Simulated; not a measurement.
# O16Be12Sr4, r2SCAN: a self-consistent calculation at fixed positions

Program: an electronic-structure code (development build), plane waves with its own PAW datasets. The cell is a slab in vacuum. It was generated, and needn't be a real material.

## Input

Lengths are in Å, energies in eV and positions fractional. Keys for the starting density, mixing and convergence are left out.

```yaml
crystal:
  lattice:
    - [8.913845, 0.0, 0.0]
    - [-0.014267, 4.591973, 0.0]
    - [0.0, 0.0, 20.68673]
  atoms:
    - { symbol: O, position: [0.249864, 0.427951, 0.097207] }
    - { symbol: O, position: [0.254046, 0.89546, 0.288782] }
    - { symbol: O, position: [0.761095, 0.901588, 0.163841] }
    - { symbol: O, position: [0.763379, 0.386885, 0.347815] }
    - { symbol: Be, position: [0.990522, 0.91583, 0.024203] }
    - { symbol: Be, position: [0.019711, 0.422584, 0.228145] }
    - { symbol: Be, position: [0.492279, 0.936469, 0.033347] }
    - { symbol: Be, position: [0.494071, 0.369355, 0.225202] }
    - { symbol: O, position: [0.987465, 0.588654, 0.039926] }
    - { symbol: O, position: [0.001334, 0.072676, 0.221195] }
    - { symbol: O, position: [0.508511, 0.076513, 0.098514] }
    - { symbol: O, position: [0.501616, 0.584346, 0.287939] }
    - { symbol: O, position: [0.007017, 0.577869, 0.159253] }
    - { symbol: O, position: [0.991455, 0.089366, 0.351422] }
    - { symbol: O, position: [0.50033, 0.560144, 0.030598] }
    - { symbol: O, position: [0.501874, 0.067946, 0.227279] }
    - { symbol: O, position: [0.014292, 0.087455, 0.098306] }
    - { symbol: O, position: [0.994453, 0.542203, 0.286248] }
    - { symbol: O, position: [0.509291, 0.593406, 0.165889] }
    - { symbol: O, position: [0.502535, 0.070006, 0.353495] }
    - { symbol: Sr, position: [0.2689, 0.932771, 0.155896] }
    - { symbol: Sr, position: [0.242498, 0.396324, 0.356714] }
    - { symbol: Sr, position: [0.757387, 0.422756, 0.096708] }
    - { symbol: Sr, position: [0.751726, 0.889956, 0.29019] }
    - { symbol: Be, position: [0.568817, 0.916639, 0.149418] }
    - { symbol: Be, position: [0.573346, 0.447216, 0.356509] }
    - { symbol: Be, position: [0.929578, 0.893605, 0.157018] }
    - { symbol: Be, position: [0.931013, 0.433479, 0.347055] }
    - { symbol: Be, position: [0.064197, 0.429583, 0.093848] }
    - { symbol: Be, position: [0.084934, 0.9184, 0.287072] }
    - { symbol: Be, position: [0.424159, 0.435281, 0.099401] }
    - { symbol: Be, position: [0.435931, 0.88883, 0.293333] }
kpoints:
  mp_grid: { grid: [2, 4, 1], shift: [0.5, 0.5, 0.0] }
magnetization:
  spin_polarized: false
scf:
  occupations: { method: fermi_dirac }
  lower_state_search: "off"
hamiltonian:
  pseudopotentials: { kind: paw }
  xc: r2scan
basis:
  ecutwfc: 500
```

## Result

- Free energy: -24473.6101 eV per cell, -764.8003 eV per atom (its zero depends on the PAW datasets)
- Energy extrapolated to zero smearing: -24473.6083 eV per cell
- Valence electrons: 160
- k-points at the start of the run: 4
- Spin: not polarised

Electrons near each atom are the smooth valence density's integral over a sphere (radii in Å: O 0.95, Be 1.31, Sr 1.40). The spheres may overlap, only waves up to 11 Å⁻¹ are summed, and the values aren't ionic charges.

| Atom | Electrons |
|---|---|
| O 1 | 5.81 |
| O 2 | 5.85 |
| O 3 | 5.82 |
| O 4 | 5.79 |
| Be 5 | 2.75 |
| Be 6 | 5.33 |
| Be 7 | 2.94 |
| Be 8 | 4.97 |
| O 9 | 5.84 |
| O 10 | 5.86 |
| O 11 | 6.01 |
| O 12 | 5.91 |
| O 13 | 5.93 |
| O 14 | 5.71 |
| O 15 | 5.67 |
| O 16 | 5.94 |
| O 17 | 5.81 |
| O 18 | 6.03 |
| O 19 | 5.89 |
| O 20 | 5.70 |
| Sr 21 | 8.09 |
| Sr 22 | 8.00 |
| Sr 23 | 8.06 |
| Sr 24 | 8.07 |
| Be 25 | 4.99 |
| Be 26 | 2.69 |
| Be 27 | 4.88 |
| Be 28 | 4.80 |
| Be 29 | 5.17 |
| Be 30 | 3.95 |
| Be 31 | 4.05 |
| Be 32 | 4.97 |

Long-wave Fourier components of the smooth valence density, as its integral over the cell times exp(-iG·r), in electrons:

| h k l | d, Å | Re | Im |
|---|---|---|---|
| 0 0 1 | 20.687 | 34.1 | -120 |
| 0 0 2 | 10.343 | -38.8 | -23.9 |
| 1 0 0 | 8.914 | 0.63 | 0.93 |
| 1 0 1 | 8.186 | 0.76 | -0.08 |
| 1 0 -1 | 8.186 | -0.73 | 1.20 |
| 0 0 3 | 6.896 | 14.8 | -15.9 |
| 1 0 2 | 6.752 | -0.14 | -1.24 |
| 1 0 -2 | 6.752 | 0.29 | -0.38 |
| 1 0 3 | 5.454 | -1.54 | -0.12 |
| 1 0 -3 | 5.454 | 1.62 | 3.12 |
| 0 0 4 | 5.172 | -25.2 | -34.9 |
| 0 1 0 | 4.592 | -0.66 | 0.23 |
| 0 1 1 | 4.483 | -6.82 | -0.02 |
| 0 1 -1 | 4.483 | -9.01 | 14.2 |

This state isn't known to be the ground state.
